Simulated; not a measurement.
# Ge8Ru2Gd2, r2SCAN: a self-consistent calculation at fixed positions

Program: an electronic-structure code (development build), plane waves with its own PAW datasets. The cell is a slab in vacuum. It was generated, and needn't be a real material.

## Input

Lengths are in Å, energies in eV and positions fractional. Keys for the starting density, mixing and convergence are left out.

```yaml
crystal:
  lattice:
    - [11.264776, 0.0, 0.0]
    - [1.766801, -6.119266, 0.0]
    - [0.0, 0.0, 19.60964979]
  atoms:
    - { symbol: Ge, position: [0.823175, 0.85745, 0.51552402] }
    - { symbol: Ge, position: [0.068527, 0.539222, 0.43623608] }
    - { symbol: Ge, position: [0.655351, 0.26335, 0.56653994] }
    - { symbol: Ge, position: [0.908386, 0.316722, 0.48240557] }
    - { symbol: Ge, position: [0.423152, 0.862761, 0.46267263] }
    - { symbol: Ge, position: [0.188097, 0.161813, 0.54345931] }
    - { symbol: Ge, position: [0.272401, 0.625993, 0.51864199] }
    - { symbol: Ge, position: [0.52202, 0.309229, 0.43346006] }
    - { symbol: Ru, position: [0.300104, 0.259144, 0.43671197] }
    - { symbol: Ru, position: [0.049132, 0.903353, 0.5165611] }
    - { symbol: Gd, position: [0.41578, 0.229271, 0.55063955] }
    - { symbol: Gd, position: [0.678221, 0.592338, 0.48026856] }
kpoints:
  mp_grid: { grid: [2, 3, 1], shift: [0.5, 0.5, 0.0] }
magnetization:
  spin_polarized: false
scf:
  occupations: { method: fermi_dirac }
hamiltonian:
  pseudopotentials: { kind: paw }
  xc: r2scan
efield:
  axis: 3
  dipole_correction: true
basis:
  ecutwfc: 500
```

## Result

- Free energy: -64871.4680 eV per cell, -5405.9557 eV per atom (its zero depends on the PAW datasets)
- Energy extrapolated to zero smearing: -64871.2338 eV per cell
- Valence electrons: 180
- k-points at the start of the run: 3
- Spin: not polarised

Electrons near each atom are the smooth valence density's integral over a sphere (radii in Å: Ge 1.40, Ru 1.40, Gd 1.40). The spheres may overlap, only waves up to 11 Å⁻¹ are summed, and the values aren't ionic charges.

| Atom | Electrons |
|---|---|
| Ge 1 | 12.64 |
| Ge 2 | 12.62 |
| Ge 3 | 12.75 |
| Ge 4 | 12.66 |
| Ge 5 | 12.77 |
| Ge 6 | 12.77 |
| Ge 7 | 12.80 |
| Ge 8 | 12.74 |
| Ru 9 | 15.13 |
| Ru 10 | 14.85 |
| Gd 11 | 16.17 |
| Gd 12 | 15.94 |

Long-wave Fourier components of the smooth valence density, as its integral over the cell times exp(-iG·r), in electrons:

| h k l | d, Å | Re | Im |
|---|---|---|---|
| 0 0 1 | 19.610 | -171 | -4.58 |
| 1 0 0 | 10.823 | -12.3 | -17.8 |
| 0 0 2 | 9.805 | 145 | 7.74 |
| 1 0 1 | 9.475 | 6.62 | 16.8 |
| 1 0 -1 | 9.475 | 13.7 | 15.6 |
| 1 0 2 | 7.266 | 1.08 | -13.2 |
| 1 0 -2 | 7.266 | -9.93 | -10.4 |
| 0 0 3 | 6.537 | -110 | -8.59 |
| 0 1 0 | 6.119 | -9.14 | -27.9 |
| 1 1 0 | 6.101 | -6.86 | 15.3 |
| 0 1 1 | 5.841 | 10.9 | 33.8 |
| 0 1 -1 | 5.841 | 5.22 | 14.1 |
| 1 1 1 | 5.825 | 3.32 | -4.29 |
| 1 1 -1 | 5.825 | 8.31 | -21.3 |

This state isn't known to be the ground state.
